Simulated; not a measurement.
# TbGe2Co2, PBE: a self-consistent calculation at fixed positions

Program: an electronic-structure code (development build), plane waves with its own PAW datasets. The cell is strained, with displaced atoms. It was generated, and needn't be a real material.

## Input

Lengths are in Å, energies in eV and positions fractional. Keys for the starting density, mixing and convergence are left out.

```yaml
crystal:
  lattice:
    - [-0.050547, 3.917243, 0.012785]
    - [3.852492, -0.050547, -0.040467]
    - [1.952327, 1.917123, -5.025645]
  atoms:
    - { symbol: Tb, position: [0.034973, 0.019733, 0.984708], spin: 6, spin_axis: [-0.1725, 0.63163, 0.75584] }
    - { symbol: Ge, position: [0.375369, 0.396012, 0.252292] }
    - { symbol: Ge, position: [0.624824, 0.636362, 0.752322] }
    - { symbol: Co, position: [0.774106, 0.260656, 0.491969], spin: 3, spin_axis: [-0.25501, 0.58436, -0.77039] }
    - { symbol: Co, position: [0.267755, 0.765676, 0.48202], spin: 3, spin_axis: [-0.0975, -0.79892, -0.59348] }
kpoints:
  mp_grid: { grid: [5, 5, 4], shift: [0.5, 0.0, 0.5] }
magnetization:
  noncollinear: true
  spin_orbit: false
scf:
  occupations: { method: fermi_dirac }
hamiltonian:
  pseudopotentials: { kind: paw }
  xc: pbe
basis:
  ecutwfc: 420
```

## Result

- Free energy: -28788.7686 eV per cell, -5757.7537 eV per atom (its zero depends on the PAW datasets)
- Energy extrapolated to zero smearing: -28788.6463 eV per cell
- Valence electrons: 81
- k-points at the start of the run: 100
- Spin: spinor wavefunctions
- Total spin moment of the cell: about (-1.1, 3.9, 4.5) μB

Electrons near each atom are the smooth valence density's integral over a sphere (radii in Å: Tb 1.40, Ge 1.40, Co 1.39). The spheres may overlap, only waves up to 11 Å⁻¹ are summed, and the values aren't ionic charges. The spin moments are the program's own, under a smooth weight round each atom that overlaps its neighbours', so an atom can show some of a neighbour's spin and they needn't add up to the total.

| Atom | Electrons | Spin moment (x, y, z), μB |
|---|---|---|
| Tb 1 | 16.86 | -1.00, 3.60, 4.26 |
| Ge 2 | 13.62 | 0.00, 0.00, 0.00 |
| Ge 3 | 13.45 | 0.00, 0.00, 0.00 |
| Co 4 | 17.04 | -0.01, 0.04, 0.05 |
| Co 5 | 17.05 | -0.01, 0.04, 0.05 |

Long-wave Fourier components of the smooth valence density, as its integral over the cell times exp(-iG·r), in electrons:

| h k l | d, Å | Re | Im |
|---|---|---|---|
| 0 0 1 | 5.011 | -14.9 | -1.00 |
| 1 0 0 | 3.655 | -1.74 | -2.96 |
| 1 0 1 | 3.640 | -3.44 | -1.35 |
| 0 1 1 | 3.620 | -0.96 | 1.33 |
| 0 1 0 | 3.570 | -2.00 | -0.08 |
| 1 -1 0 | 2.782 | 4.93 | 2.04 |
| 1 1 1 | 2.711 | 4.63 | -1.55 |
| 0 1 2 | 2.550 | 21.5 | -1.08 |
| 1 0 -1 | 2.549 | 22.1 | -2.99 |
| 1 0 2 | 2.534 | 24.2 | -0.59 |
| 0 0 2 | 2.506 | 14.5 | 6.08 |
| 0 1 -1 | 2.498 | 20.3 | -2.99 |
| 1 -1 -1 | 2.452 | 31.1 | -4.82 |
| 1 -1 1 | 2.413 | 32.0 | 0.76 |

This state isn't known to be the ground state. An open f shell has many self-consistent states, and a run often ends in a higher one.
